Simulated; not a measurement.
# Nd2Sb4Cu2, PBE: a self-consistent calculation at fixed positions

Program: an electronic-structure code (development build), plane waves with its own PAW datasets. The cell is strained, with displaced atoms. It was generated, and needn't be a real material.

## Input

Lengths are in Å, energies in eV and positions fractional. Keys for the starting density, mixing and convergence are left out.

```yaml
crystal:
  lattice:
    - [4.330437, -0.040735, 0.031188]
    - [-0.040735, 4.338776, -0.067268]
    - [0.073198, -0.157875, 10.263272]
  atoms:
    - { symbol: Nd, position: [0.263976, 0.224926, 0.25199] }
    - { symbol: Nd, position: [0.760969, 0.749135, 0.749506] }
    - { symbol: Sb, position: [0.245749, 0.235972, 0.651449] }
    - { symbol: Sb, position: [0.740759, 0.781209, 0.344939] }
    - { symbol: Sb, position: [0.756335, 0.220648, 0.498797] }
    - { symbol: Sb, position: [0.24779, 0.749514, 0.499345] }
    - { symbol: Cu, position: [0.755555, 0.260848, 0.996813] }
    - { symbol: Cu, position: [0.244342, 0.751616, 0.010006] }
kpoints:
  mp_grid: { grid: [4, 4, 2], shift: [0.5, 0.5, 0.5] }
magnetization:
  spin_polarized: false
scf:
  occupations: { method: fermi_dirac }
  lower_state_search: "off"
hamiltonian:
  pseudopotentials: { kind: paw }
  xc: pbe
basis:
  ecutwfc: 420
```

## Result

- Free energy: -53840.4692 eV per cell, -6730.0586 eV per atom (its zero depends on the PAW datasets)
- Energy extrapolated to zero smearing: -53839.8434 eV per cell
- Valence electrons: 126
- k-points at the start of the run: 16
- Spin: not polarised

Electrons near each atom are the smooth valence density's integral over a sphere (radii in Å: Nd 1.40, Sb 1.40, Cu 1.40). The spheres may overlap, only waves up to 11 Å⁻¹ are summed, and the values aren't ionic charges.

| Atom | Electrons |
|---|---|
| Nd 1 | 11.58 |
| Nd 2 | 11.55 |
| Sb 3 | 13.52 |
| Sb 4 | 13.56 |
| Sb 5 | 13.64 |
| Sb 6 | 13.59 |
| Cu 7 | 18.09 |
| Cu 8 | 18.09 |

Long-wave Fourier components of the smooth valence density, as its integral over the cell times exp(-iG·r), in electrons:

| h k l | d, Å | Re | Im |
|---|---|---|---|
| 0 0 1 | 10.259 | -7.74 | -1.15 |
| 0 0 2 | 5.129 | 29.3 | -1.18 |
| 0 1 0 | 4.337 | 5.76 | 0.17 |
| 1 0 0 | 4.330 | 1.24 | -0.01 |
| 0 1 -1 | 4.039 | -6.14 | 2.68 |
| 1 0 1 | 4.009 | -0.25 | 2.45 |
| 1 0 -1 | 3.969 | 1.68 | -1.79 |
| 0 1 1 | 3.951 | -3.02 | -2.26 |
| 0 0 3 | 3.420 | 30.5 | -1.67 |
| 0 1 -2 | 3.363 | 13.5 | -1.32 |
| 1 0 2 | 3.331 | -18.3 | -1.16 |
| 1 0 -2 | 3.286 | 21.8 | 0.53 |
| 0 1 2 | 3.263 | -15.8 | 0.58 |
| 1 -1 0 | 3.093 | -16.2 | 0.34 |

This state isn't known to be the ground state.
